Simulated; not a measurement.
# Pt2Cl12, PBE: a self-consistent calculation at fixed positions

Program: an electronic-structure code (development build), plane waves with its own PAW datasets. The cell is a slab in vacuum. It was generated, and needn't be a real material.

## Input

Lengths are in Å, energies in eV and positions fractional. Keys for the starting density, mixing and convergence are left out.

```yaml
crystal:
  lattice:
    - [6.134666, 0.0, 0.0]
    - [0.01506, -6.577883, 0.0]
    - [0.0, 0.0, 20.376147]
  atoms:
    - { symbol: Pt, position: [0.388065, 0.279772, 0.157876] }
    - { symbol: Pt, position: [0.842756, 0.718519, 0.379589] }
    - { symbol: Cl, position: [0.631231, 0.462855, 0.123907] }
    - { symbol: Cl, position: [0.137813, 0.920125, 0.341959] }
    - { symbol: Cl, position: [0.217862, 0.600814, 0.182544] }
    - { symbol: Cl, position: [0.720749, 0.000423, 0.413423] }
    - { symbol: Cl, position: [0.197678, 0.33855, 0.04695] }
    - { symbol: Cl, position: [0.733604, 0.791196, 0.26564] }
    - { symbol: Cl, position: [0.086954, 0.141107, 0.189923] }
    - { symbol: Cl, position: [0.525774, 0.557943, 0.410481] }
    - { symbol: Cl, position: [0.500954, 0.006591, 0.128427] }
    - { symbol: Cl, position: [0.015591, 0.406384, 0.336573] }
    - { symbol: Cl, position: [0.001539, 0.852946, 0.03845] }
    - { symbol: Cl, position: [0.491051, 0.284394, 0.25772] }
kpoints:
  mp_grid: { grid: [3, 3, 1], shift: [0.0, 0.5, 0.0] }
magnetization:
  spin_polarized: false
scf:
  occupations: { method: gaussian, width: 0.1854 }
  lower_state_search: "off"
hamiltonian:
  pseudopotentials: { kind: paw }
  xc: pbe
basis:
  ecutwfc: 420
```

## Result

- Free energy: -37997.2115 eV per cell, -2714.0865 eV per atom (its zero depends on the PAW datasets)
- Energy extrapolated to zero smearing: -37996.9841 eV per cell
- Valence electrons: 120
- k-points at the start of the run: 5
- Spin: not polarised

Electrons near each atom are the smooth valence density's integral over a sphere (radii in Å: Pt 1.40, Cl 1.28). The spheres may overlap, only waves up to 11 Å⁻¹ are summed, and the values aren't ionic charges.

| Atom | Electrons |
|---|---|
| Pt 1 | 17.94 |
| Pt 2 | 17.01 |
| Cl 3 | 6.43 |
| Cl 4 | 6.09 |
| Cl 5 | 6.09 |
| Cl 6 | 6.31 |
| Cl 7 | 5.99 |
| Cl 8 | 5.99 |
| Cl 9 | 6.27 |
| Cl 10 | 6.14 |
| Cl 11 | 6.46 |
| Cl 12 | 6.04 |
| Cl 13 | 5.87 |
| Cl 14 | 6.30 |

Long-wave Fourier components of the smooth valence density, as its integral over the cell times exp(-iG·r), in electrons:

| h k l | d, Å | Re | Im |
|---|---|---|---|
| 0 0 1 | 20.376 | 5.11 | -85.8 |
| 0 0 2 | 10.188 | -16.7 | -2.25 |
| 0 0 3 | 6.792 | -1.14 | -29.1 |
| 0 1 0 | 6.578 | -5.59 | -1.39 |
| 0 1 1 | 6.260 | -4.44 | -18.2 |
| 0 1 -1 | 6.260 | 3.99 | -27.8 |
| 1 0 0 | 6.135 | -2.78 | -0.08 |
| 1 0 1 | 5.874 | -9.91 | -18.8 |
| 1 0 -1 | 5.874 | -6.97 | -29.1 |
| 0 1 2 | 5.526 | -30.9 | 10.4 |
| 0 1 -2 | 5.526 | 35.0 | 7.79 |
| 1 0 2 | 5.255 | -21.8 | 27.3 |
| 1 0 -2 | 5.255 | 34.9 | -16.0 |
| 0 0 4 | 5.094 | -33.3 | 11.1 |

This state isn't known to be the ground state.
